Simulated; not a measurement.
# Ca6Sb8, PBE: a self-consistent calculation at fixed positions

Program: an electronic-structure code (development build), plane waves with its own PAW datasets. The cell is a known structure type with other elements put in, then strained and with its atoms displaced. It was generated, and needn't be a real material.

## Input

Lengths are in Å, energies in eV and positions fractional. Keys for the starting density, mixing and convergence are left out.

```yaml
crystal:
  lattice:
    - [-7.345715, -0.012007, 3.033122]
    - [-0.099022, -0.05456, 5.823779]
    - [-0.068083, 8.657904, 2.830664]
  atoms:
    - { symbol: Ca, position: [0.501105, 0.164608, 0.1613] }
    - { symbol: Ca, position: [0.491445, 0.826346, 0.833482] }
    - { symbol: Ca, position: [0.001671, 0.923582, 0.65887] }
    - { symbol: Ca, position: [0.999134, 0.572258, 0.331315] }
    - { symbol: Sb, position: [0.835852, 0.838034, 0.000665] }
    - { symbol: Sb, position: [0.166946, 0.671513, 0.998278] }
    - { symbol: Sb, position: [0.662476, 0.917496, 0.508794] }
    - { symbol: Sb, position: [0.330707, 0.096147, 0.495016] }
    - { symbol: Sb, position: [0.322201, 0.432622, 0.849126] }
    - { symbol: Sb, position: [0.680332, 0.604872, 0.151712] }
    - { symbol: Sb, position: [0.172704, 0.983383, 0.34073] }
    - { symbol: Sb, position: [0.825815, 0.523075, 0.653297] }
    - { symbol: Ca, position: [0.015176, 0.243449, 0.998401] }
    - { symbol: Ca, position: [0.510311, 0.493706, 0.491638] }
kpoints:
  mp_grid: { grid: [3, 4, 2], shift: [0.0, 0.0, 0.5] }
magnetization:
  spin_polarized: false
scf:
  occupations: { method: fermi_dirac }
  lower_state_search: "off"
hamiltonian:
  pseudopotentials: { kind: paw }
  xc: pbe
basis:
  ecutwfc: 420
```

## Result

- Free energy: -62774.0157 eV per cell, -4483.8583 eV per atom (its zero depends on the PAW datasets)
- Energy extrapolated to zero smearing: -62774.0046 eV per cell
- Valence electrons: 180
- k-points at the start of the run: 12
- Spin: not polarised

Electrons near each atom are the smooth valence density's integral over a sphere (radii in Å: Ca 1.40, Sb 1.40). The spheres may overlap, only waves up to 11 Å⁻¹ are summed, and the values aren't ionic charges.

| Atom | Electrons |
|---|---|
| Ca 1 | 8.55 |
| Ca 2 | 8.55 |
| Ca 3 | 8.53 |
| Ca 4 | 8.56 |
| Sb 5 | 13.79 |
| Sb 6 | 13.92 |
| Sb 7 | 13.83 |
| Sb 8 | 13.66 |
| Sb 9 | 13.74 |
| Sb 10 | 13.62 |
| Sb 11 | 13.49 |
| Sb 12 | 13.65 |
| Ca 13 | 8.53 |
| Ca 14 | 8.52 |

Long-wave Fourier components of the smooth valence density, as its integral over the cell times exp(-iG·r), in electrons:

| h k l | d, Å | Re | Im |
|---|---|---|---|
| 0 0 1 | 8.684 | 0.76 | -0.45 |
| 1 0 0 | 7.293 | 0.90 | -0.98 |
| 1 0 1 | 5.598 | 11.6 | -2.01 |
| 1 0 -1 | 5.572 | 12.2 | -1.27 |
| 1 1 0 | 5.241 | -23.4 | 0.33 |
| 1 1 1 | 5.194 | 0.47 | 23.9 |
| 0 1 0 | 5.136 | 0.48 | 24.8 |
| 0 1 1 | 5.081 | -22.4 | 1.37 |
| 0 0 2 | 4.342 | 30.0 | -0.42 |
| 1 1 -1 | 4.008 | 16.4 | 16.4 |
| 0 1 -1 | 3.965 | -15.8 | 17.8 |
| 1 1 2 | 3.945 | -16.4 | 21.9 |
| 0 1 2 | 3.890 | 16.8 | 11.7 |
| 1 0 2 | 3.739 | 36.3 | -0.48 |

This state isn't known to be the ground state.
